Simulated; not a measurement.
# NiSe4SnCu2, a composed functional: a self-consistent calculation at fixed positions

Program: an electronic-structure code (development build), plane waves with its own PAW datasets. The cell is a known structure type with other elements put in, then strained and with its atoms displaced. It was generated, and needn't be a real material.

## Input

Lengths are in Å, energies in eV and positions fractional. Keys for the starting density, mixing and convergence are left out.

```yaml
crystal:
  lattice:
    - [-0.034972, 5.804934, -0.011345]
    - [5.758183, -0.034972, -0.138797]
    - [3.000151, 2.896305, -5.808509]
  atoms:
    - { symbol: Ni, position: [0.98512, 0.977142, 0.993807] }
    - { symbol: Se, position: [0.362751, 0.365968, 0.739386] }
    - { symbol: Se, position: [0.576759, 0.137833, 0.271475] }
    - { symbol: Se, position: [0.912375, 0.899711, 0.720217] }
    - { symbol: Se, position: [0.093044, 0.619606, 0.282363] }
    - { symbol: Sn, position: [0.530032, 0.481584, 0.983903] }
    - { symbol: Cu, position: [0.751625, 0.250931, 0.506008] }
    - { symbol: Cu, position: [0.24519, 0.741447, 0.489646] }
kpoints:
  mp_grid: { grid: [4, 4, 3], shift: [0.0, 0.5, 0.0] }
magnetization:
  spin_polarized: false
scf:
  occupations: { method: fermi_dirac }
  lower_state_search: "off"
hamiltonian:
  pseudopotentials: { kind: paw }
  xc: { exchange: { b88: 0.56, rpbe: 0.44 }, correlation: lda }
basis:
  ecutwfc: 420
```

## Result

- Free energy: -47368.1317 eV per cell, -5921.0165 eV per atom (its zero depends on the PAW datasets)
- Energy extrapolated to zero smearing: -47368.0146 eV per cell
- Valence electrons: 134
- k-points at the start of the run: 24
- Spin: not polarised

Electrons near each atom are the smooth valence density's integral over a sphere (radii in Å: Ni 1.38, Se 1.40, Sn 1.40, Cu 1.40). The spheres may overlap, only waves up to 11 Å⁻¹ are summed, and the values aren't ionic charges.

| Atom | Electrons |
|---|---|
| Ni 1 | 17.31 |
| Se 2 | 15.07 |
| Se 3 | 15.27 |
| Se 4 | 15.15 |
| Se 5 | 15.09 |
| Sn 6 | 12.37 |
| Cu 7 | 18.53 |
| Cu 8 | 18.61 |

Long-wave Fourier components of the smooth valence density, as its integral over the cell times exp(-iG·r), in electrons:

| h k l | d, Å | Re | Im |
|---|---|---|---|
| 0 0 1 | 5.728 | -15.2 | 1.43 |
| 0 1 1 | 5.244 | 8.24 | 2.15 |
| 1 0 1 | 5.187 | 2.41 | 6.51 |
| 1 0 0 | 5.169 | 7.90 | -0.91 |
| 0 1 0 | 5.044 | 4.72 | -2.23 |
| 1 -1 0 | 4.111 | -6.70 | -11.0 |
| 1 1 1 | 4.061 | -7.18 | 4.44 |
| 1 -1 -1 | 3.391 | 59.5 | -49.8 |
| 1 1 2 | 3.373 | 53.0 | -38.8 |
| 1 -1 1 | 3.292 | 48.3 | 43.8 |
| 1 1 0 | 3.256 | 50.2 | 48.1 |
| 0 1 2 | 3.255 | 1.57 | -0.04 |
| 1 0 2 | 3.197 | 10.5 | 4.63 |
| 1 0 -1 | 3.184 | 3.04 | 0.34 |

This state isn't known to be the ground state.
